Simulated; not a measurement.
# Rh3In3Gd3, r2SCAN: a self-consistent calculation at fixed positions

Program: an electronic-structure code (development build), plane waves with its own PAW datasets. The cell matches entry 1523608 of the Crystallography Open Database, at 1.000 times its volume per atom.

## Input

Lengths are in Å, energies in eV and positions fractional. Keys for the starting density, mixing and convergence are left out.

```yaml
crystal:
  lattice:
    - [7.497684, 0.0, 0.0]
    - [-3.748842, 6.493186, 0.0]
    - [0.0, 0.0, 3.935834]
  atoms:
    - { symbol: Rh, position: [0.3333, 0.6667, 0.0] }
    - { symbol: Rh, position: [0.6667, 0.3333, 0.0] }
    - { symbol: Rh, position: [0.0, 0.0, 0.5] }
    - { symbol: In, position: [0.245, 0.0, 0.0] }
    - { symbol: In, position: [0.755, 0.755, 0.0] }
    - { symbol: In, position: [0.0, 0.245, 0.0] }
    - { symbol: Gd, position: [0.585, 0.0, 0.5] }
    - { symbol: Gd, position: [0.415, 0.415, 0.5] }
    - { symbol: Gd, position: [0.0, 0.585, 0.5] }
kpoints:
  mp_grid: { grid: [3, 3, 5], shift: [0.0, 0.0, 0.0] }
magnetization:
  spin_polarized: false
scf:
  occupations: { method: fermi_dirac }
  lower_state_search: standard
hamiltonian:
  pseudopotentials: { kind: paw }
  xc: r2scan
basis:
  ecutwfc: 500
```

## Result

- Free energy: -64102.8283 eV per cell, -7122.5365 eV per atom (its zero depends on the PAW datasets)
- Energy extrapolated to zero smearing: -64102.6153 eV per cell
- Valence electrons: 144
- k-points at the start of the run: 23 (the crystal's symmetry wasn't imposed)
- Spin: not polarised

Electrons near each atom are the smooth valence density's integral over a sphere (radii in Å: Rh 1.40, In 1.40, Gd 1.40). The spheres may overlap, only waves up to 11 Å⁻¹ are summed, and the values aren't ionic charges.

| Atom | Electrons |
|---|---|
| Rh 1 | 16.32 |
| Rh 2 | 16.32 |
| Rh 3 | 16.45 |
| In 4 | 11.64 |
| In 5 | 11.64 |
| In 6 | 11.64 |
| Gd 7 | 15.88 |
| Gd 8 | 15.88 |
| Gd 9 | 15.88 |

Long-wave Fourier components of the smooth valence density, as its integral over the cell times exp(-iG·r), in electrons:

| h k l | d, Å | Re | Im |
|---|---|---|---|
| 0 1 0 | 6.493 | 0.76 | 0.00 |
| 1 0 0 | 6.493 | 0.76 | 0.00 |
| 1 -1 0 | 6.493 | 0.74 | 0.00 |
| 0 0 1 | 3.936 | 2.44 | 0.00 |
| 1 1 0 | 3.749 | 14.1 | 6.08 |
| 1 -2 0 | 3.749 | 14.1 | 6.08 |
| 2 -1 0 | 3.749 | 14.1 | -6.08 |
| 0 1 1 | 3.366 | -6.49 | 0.00 |
| 0 1 -1 | 3.366 | -6.49 | 0.00 |
| 1 0 1 | 3.366 | -6.49 | 0.00 |
| 1 0 -1 | 3.366 | -6.49 | 0.00 |
| 1 -1 1 | 3.366 | -6.50 | 0.00 |
| 1 -1 -1 | 3.366 | -6.50 | 0.00 |
| 0 2 0 | 3.247 | 14.0 | 0.00 |

This state isn't known to be the ground state.
